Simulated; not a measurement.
# Cu4Ga4S8, PBE: a self-consistent calculation at fixed positions

Program: an electronic-structure code (development build), plane waves with its own PAW datasets. The cell is a slab in vacuum. It was generated, and needn't be a real material.

## Input

Lengths are in Å, energies in eV and positions fractional. Keys for the starting density, mixing and convergence are left out.

```yaml
crystal:
  lattice:
    - [6.281025, 0.0, 0.0]
    - [2.116791, 4.986777, 0.0]
    - [0.0, 0.0, 17.01638]
  atoms:
    - { symbol: Cu, position: [0.182919, 0.948856, 0.120392] }
    - { symbol: Cu, position: [0.592711, 0.691851, 0.394077] }
    - { symbol: Cu, position: [0.800834, 0.619337, 0.202056] }
    - { symbol: Cu, position: [0.222929, 0.453832, 0.454783] }
    - { symbol: Ga, position: [0.410151, 0.319925, 0.258144] }
    - { symbol: Ga, position: [0.761529, 0.186658, 0.537294] }
    - { symbol: Ga, position: [0.627588, 0.23234, 0.044197] }
    - { symbol: Ga, position: [0.986521, 0.022873, 0.313787] }
    - { symbol: S, position: [0.152173, 0.216119, 0.243231] }
    - { symbol: S, position: [0.463644, 0.071342, 0.508126] }
    - { symbol: S, position: [0.460557, 0.519751, 0.160687] }
    - { symbol: S, position: [0.967456, 0.256858, 0.427037] }
    - { symbol: S, position: [0.899263, 0.852141, 0.071903] }
    - { symbol: S, position: [0.234957, 0.634778, 0.364807] }
    - { symbol: S, position: [0.228159, 0.155093, 0.011319] }
    - { symbol: S, position: [0.674894, 0.950148, 0.294993] }
kpoints:
  mp_grid: { grid: [3, 4, 1], shift: [0.0, 0.5, 0.0] }
magnetization:
  spin_polarized: false
scf:
  occupations: { method: fermi_dirac }
  lower_state_search: "off"
hamiltonian:
  pseudopotentials: { kind: paw }
  xc: pbe
basis:
  ecutwfc: 420
```

## Result

- Free energy: -48848.0049 eV per cell, -3053.0003 eV per atom (its zero depends on the PAW datasets)
- Energy extrapolated to zero smearing: -48847.8612 eV per cell
- Valence electrons: 176
- k-points at the start of the run: 6
- Spin: not polarised

Electrons near each atom are the smooth valence density's integral over a sphere (radii in Å: Cu 1.40, Ga 1.40, S 1.32). The spheres may overlap, only waves up to 11 Å⁻¹ are summed, and the values aren't ionic charges.

| Atom | Electrons |
|---|---|
| Cu 1 | 18.65 |
| Cu 2 | 18.25 |
| Cu 3 | 18.33 |
| Cu 4 | 19.24 |
| Ga 5 | 13.12 |
| Ga 6 | 11.83 |
| Ga 7 | 11.87 |
| Ga 8 | 12.67 |
| S 9 | 5.86 |
| S 10 | 5.31 |
| S 11 | 5.53 |
| S 12 | 5.38 |
| S 13 | 5.34 |
| S 14 | 6.03 |
| S 15 | 5.06 |
| S 16 | 5.65 |

Long-wave Fourier components of the smooth valence density, as its integral over the cell times exp(-iG·r), in electrons:

| h k l | d, Å | Re | Im |
|---|---|---|---|
| 0 0 1 | 17.016 | -21.4 | -98.9 |
| 0 0 2 | 8.508 | 10.9 | -1.21 |
| 1 0 0 | 5.782 | -3.50 | -0.32 |
| 0 0 3 | 5.672 | -15.6 | -22.3 |
| 1 0 1 | 5.474 | 3.29 | -3.37 |
| 1 0 -1 | 5.474 | 8.24 | -0.27 |
| 0 1 0 | 4.987 | 0.00 | -10.3 |
| 1 1 0 | 4.821 | 6.55 | 1.81 |
| 0 1 1 | 4.785 | 31.3 | 7.40 |
| 0 1 -1 | 4.785 | 10.3 | -1.32 |
| 1 0 2 | 4.782 | -2.76 | -13.9 |
| 1 0 -2 | 4.782 | -11.2 | 1.25 |
| 1 1 1 | 4.639 | -0.36 | -5.25 |
| 1 1 -1 | 4.639 | 15.9 | -9.58 |

This state isn't known to be the ground state.
